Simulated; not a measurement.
# Pt3Er3In3, PBEsol +U: a self-consistent calculation at fixed positions

Program: an electronic-structure code (development build), plane waves with its own PAW datasets. The cell matches entry 1524356 of the Crystallography Open Database, at 1.045 times its volume per atom.

## Input

Lengths are in Å, energies in eV and positions fractional. Keys for the starting density, mixing and convergence are left out.

```yaml
crystal:
  lattice:
    - [7.68015168, 0.0, 0.0]
    - [-3.84007584, 6.65121024, 0.0]
    - [0.0, 0.0, 3.84565661]
  atoms:
    - { symbol: Pt, position: [0.3333, 0.6667, 0.0] }
    - { symbol: Pt, position: [0.6667, 0.3333, 0.0] }
    - { symbol: Er, position: [0.585, 0.0, 0.5], spin: 3.0 }
    - { symbol: Er, position: [0.415, 0.415, 0.5], spin: 3.0 }
    - { symbol: Er, position: [0.0, 0.585, 0.5], spin: 3.0 }
    - { symbol: Pt, position: [0.0, 0.0, 0.5] }
    - { symbol: In, position: [0.245, 0.0, 0.0] }
    - { symbol: In, position: [0.755, 0.755, 0.0] }
    - { symbol: In, position: [0.0, 0.245, 0.0] }
kpoints:
  mp_grid: { grid: [3, 3, 5], shift: [0.0, 0.0, 0.5] }
magnetization:
  spin_polarized: true
scf:
  occupations: { method: fermi_dirac }
hamiltonian:
  pseudopotentials: { kind: paw }
  xc: pbesol
  hubbard:
    projectors: all-electron-ortho-atomic
    sites: [{ species: Er, l: f, u_eff: 7.43 }]
basis:
  ecutwfc: 420
```

## Result

- Free energy: -89654.1614 eV per cell, -9961.5735 eV per atom (its zero depends on the PAW datasets)
- Energy extrapolated to zero smearing: -89654.0871 eV per cell
- Valence electrons: 159
- k-points at the start of the run: 23 (the crystal's symmetry wasn't imposed)
- Spin: collinear
- Total spin moment of the cell: about 9.2 μB

Electrons near each atom are the smooth valence density's integral over a sphere (radii in Å: Pt 1.40, Er 1.40, In 1.40). The spheres may overlap, only waves up to 11 Å⁻¹ are summed, and the values aren't ionic charges. The spin moments are the program's own, from other spheres that don't overlap.

| Atom | Electrons | Spin moment, μB |
|---|---|---|
| Pt 1 | 16.97 | -0.01 |
| Pt 2 | 16.97 | -0.01 |
| Er 3 | 19.77 | 3.03 |
| Er 4 | 19.77 | 3.03 |
| Er 5 | 19.77 | 3.03 |
| Pt 6 | 17.17 | 0.00 |
| In 7 | 11.62 | 0.00 |
| In 8 | 11.62 | 0.00 |
| In 9 | 11.62 | 0.00 |

Long-wave Fourier components of the smooth valence density, as its integral over the cell times exp(-iG·r), in electrons:

| h k l | d, Å | Re | Im |
|---|---|---|---|
| 0 1 0 | 6.651 | -2.12 | 0.00 |
| 1 0 0 | 6.651 | -2.12 | 0.00 |
| 1 -1 0 | 6.651 | -2.14 | 0.00 |
| 0 0 1 | 3.846 | -8.90 | 0.00 |
| 1 1 0 | 3.840 | 10.5 | 13.6 |
| 1 -2 0 | 3.840 | 10.5 | 13.6 |
| 2 -1 0 | 3.840 | 10.5 | -13.6 |
| 0 1 1 | 3.329 | -4.08 | 0.00 |
| 0 1 -1 | 3.329 | -4.08 | 0.00 |
| 1 0 1 | 3.329 | -4.08 | 0.00 |
| 1 0 -1 | 3.329 | -4.08 | 0.00 |
| 1 -1 1 | 3.329 | -4.10 | 0.00 |
| 1 -1 -1 | 3.329 | -4.10 | 0.00 |
| 0 2 0 | 3.326 | 21.7 | 0.00 |

This state isn't known to be the ground state. An open f shell has many self-consistent states, and a run often ends in a higher one.
